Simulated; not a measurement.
# Ga2BaH, B3LYP5: a self-consistent calculation at fixed positions

Program: an electronic-structure code (development build), plane waves with its own PAW datasets. The cell is a known structure type with other elements put in, then strained and with its atoms displaced. It was generated, and needn't be a real material.

## Input

Lengths are in Å, energies in eV and positions fractional. Keys for the starting density, mixing and convergence are left out.

```yaml
crystal:
  lattice:
    - [2.203437, 3.849457, 0.002069]
    - [-2.177879, 3.834701, -0.018782]
    - [0.025106, -0.011618, 5.338936]
  atoms:
    - { symbol: Ga, position: [0.666153, 0.696642, 0.563886] }
    - { symbol: Ba, position: [0.985723, 0.999132, 0.993356] }
    - { symbol: Ga, position: [0.307137, 0.334253, 0.454508] }
    - { symbol: H, position: [0.67284, 0.699343, 0.872831] }
kpoints:
  mp_grid: { grid: [3, 3, 2], shift: [0, 0, 0] }
magnetization:
  spin_polarized: false
scf:
  occupations: { method: fermi_dirac }
hamiltonian:
  pseudopotentials: { kind: paw }
  xc: b3lyp5
basis:
  ecutwfc: 420
```

## Result

The hybrid ran on the mesh above. Its free energy and density were then corrected to a 5×5×4 mesh, by adding the change that a BLYP run showed between the two meshes.

- Free energy: -13552.8308 eV per cell, -3388.2077 eV per atom (its zero depends on the PAW datasets)
- Valence electrons: 37
- k-points at the start of the run: 10
- Spin: not polarised

Electrons near each atom are the smooth valence density's integral over a sphere (radii in Å: Ga 1.40, Ba 1.40, H 0.66). The spheres may overlap, only waves up to 11 Å⁻¹ are summed, and the values aren't ionic charges.

| Atom | Electrons |
|---|---|
| Ga 1 | 12.19 |
| Ba 2 | 7.37 |
| Ga 3 | 12.04 |
| H 4 | 0.71 |

Long-wave Fourier components of the smooth valence density, as its integral over the cell times exp(-iG·r), in electrons:

| h k l | d, Å | Re | Im |
|---|---|---|---|
| 0 0 1 | 5.339 | -14.1 | 2.13 |
| 1 1 0 | 3.842 | -8.84 | 0.07 |
| 1 0 0 | 3.817 | -4.25 | 0.41 |
| 0 1 0 | 3.795 | -3.91 | 1.61 |
| 1 1 -1 | 3.125 | 9.26 | 0.47 |
| 1 0 1 | 3.114 | 4.69 | 0.78 |
| 1 1 1 | 3.112 | 19.6 | -1.42 |
| 0 1 -1 | 3.108 | 17.0 | -0.02 |
| 1 0 -1 | 3.096 | 16.8 | 2.72 |
| 0 1 1 | 3.078 | 4.49 | 0.33 |
| 0 0 2 | 2.669 | 15.7 | -0.59 |
| 2 1 0 | 2.218 | 16.5 | 1.15 |
| 1 2 0 | 2.205 | 16.3 | -1.68 |
| 1 1 -2 | 2.197 | 0.97 | 0.32 |

This state isn't known to be the ground state.
